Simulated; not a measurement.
# La4Bi8O16I4, r2SCAN: a self-consistent calculation at fixed positions

Program: an electronic-structure code (development build), plane waves with its own PAW datasets. The cell is a slab in vacuum. It was generated, and needn't be a real material.

## Input

Lengths are in Å, energies in eV and positions fractional. Keys for the starting density, mixing and convergence are left out.

```yaml
crystal:
  lattice:
    - [9.76583, 0.0, 0.0]
    - [-0.055541, 4.024044, 0.0]
    - [0.0, 0.0, 25.412827]
  atoms:
    - { symbol: La, position: [0.99975, 0.012748, 0.038208] }
    - { symbol: La, position: [0.999681, 0.018234, 0.198755] }
    - { symbol: La, position: [0.011295, 0.029556, 0.357017] }
    - { symbol: La, position: [0.999156, 0.043415, 0.518803] }
    - { symbol: Bi, position: [0.724005, 0.52015, 0.12024] }
    - { symbol: Bi, position: [0.741363, 0.509413, 0.278813] }
    - { symbol: Bi, position: [0.730631, 0.525304, 0.440159] }
    - { symbol: Bi, position: [0.721987, 0.542735, 0.598514] }
    - { symbol: Bi, position: [0.257768, 0.495148, 0.119228] }
    - { symbol: Bi, position: [0.260865, 0.499545, 0.27878] }
    - { symbol: Bi, position: [0.262228, 0.512002, 0.438809] }
    - { symbol: Bi, position: [0.268569, 0.544645, 0.598809] }
    - { symbol: O, position: [0.849652, 0.510307, 0.038865] }
    - { symbol: O, position: [0.845243, 0.496104, 0.200221] }
    - { symbol: O, position: [0.848245, 0.55855, 0.356883] }
    - { symbol: O, position: [0.839867, 0.537293, 0.519335] }
    - { symbol: O, position: [0.845742, 0.002452, 0.118667] }
    - { symbol: O, position: [0.837691, 0.035672, 0.279828] }
    - { symbol: O, position: [0.845124, 0.040412, 0.440755] }
    - { symbol: O, position: [0.845689, 0.038625, 0.597438] }
    - { symbol: O, position: [0.151989, 0.51351, 0.038085] }
    - { symbol: O, position: [0.148631, 0.517819, 0.199162] }
    - { symbol: O, position: [0.150203, 0.520669, 0.3609] }
    - { symbol: O, position: [0.154985, 0.538235, 0.516722] }
    - { symbol: O, position: [0.152083, 0.001498, 0.120817] }
    - { symbol: O, position: [0.150635, 0.004641, 0.278407] }
    - { symbol: O, position: [0.149748, 0.029401, 0.440543] }
    - { symbol: O, position: [0.148498, 0.040946, 0.597211] }
    - { symbol: I, position: [0.501209, 0.985661, 0.040219] }
    - { symbol: I, position: [0.493841, 0.026001, 0.201505] }
    - { symbol: I, position: [0.496613, 0.040251, 0.358639] }
    - { symbol: I, position: [0.493856, 0.030666, 0.516688] }
kpoints:
  mp_grid: { grid: [2, 5, 1], shift: [0.0, 0.0, 0.0] }
magnetization:
  spin_polarized: false
scf:
  occupations: { method: fermi_dirac }
  lower_state_search: "off"
hamiltonian:
  pseudopotentials: { kind: paw }
  xc: r2scan
basis:
  ecutwfc: 500
```

## Result

- Free energy: -163573.1954 eV per cell, -5111.6624 eV per atom (its zero depends on the PAW datasets)
- Energy extrapolated to zero smearing: -163573.0765 eV per cell
- Valence electrons: 328
- k-points at the start of the run: 6
- Spin: not polarised

Electrons near each atom are the smooth valence density's integral over a sphere (radii in Å: La 1.40, Bi 1.40, O 0.95, I 1.40). The spheres may overlap, only waves up to 11 Å⁻¹ are summed, and the values aren't ionic charges.

| Atom | Electrons |
|---|---|
| La 1 | 8.12 |
| La 2 | 8.19 |
| La 3 | 8.21 |
| La 4 | 8.18 |
| Bi 5 | 12.53 |
| Bi 6 | 12.72 |
| Bi 7 | 12.58 |
| Bi 8 | 12.54 |
| Bi 9 | 12.62 |
| Bi 10 | 12.59 |
| Bi 11 | 12.65 |
| Bi 12 | 12.54 |
| O 13 | 5.56 |
| O 14 | 5.68 |
| O 15 | 5.66 |
| O 16 | 5.65 |
| O 17 | 5.65 |
| O 18 | 5.71 |
| O 19 | 5.66 |
| O 20 | 5.55 |
| O 21 | 5.58 |
| O 22 | 5.69 |
| O 23 | 5.71 |
| O 24 | 5.66 |
| O 25 | 5.69 |
| O 26 | 5.71 |
| O 27 | 5.69 |
| O 28 | 5.56 |
| I 29 | 15.01 |
| I 30 | 15.13 |
| I 31 | 15.13 |
| I 32 | 15.10 |

Long-wave Fourier components of the smooth valence density, as the integral over the cell of the density times exp(-iG·r), in electrons:

| h k l | d, Å | Re | Im |
|---|---|---|---|
| 0 0 1 | 25.413 | -63.3 | -135 |
| 0 0 2 | 12.706 | 40.1 | -48.0 |
| 1 0 0 | 9.765 | 17.3 | -1.58 |
| 1 0 1 | 9.115 | -4.84 | -6.88 |
| 1 0 -1 | 9.115 | -2.90 | 8.45 |
| 0 0 3 | 8.471 | -14.4 | -2.44 |
| 1 0 2 | 7.743 | 0.45 | -2.96 |
| 1 0 -2 | 7.743 | -0.81 | 2.63 |
| 1 0 3 | 6.399 | -1.39 | 0.76 |
| 1 0 -3 | 6.399 | 0.41 | -0.27 |
| 0 0 4 | 6.353 | -5.37 | -40.6 |
| 1 0 4 | 5.325 | -2.08 | -0.73 |
| 1 0 -4 | 5.325 | -4.18 | 2.67 |
| 0 0 5 | 5.083 | 14.6 | -14.1 |

This state isn't known to be the ground state.
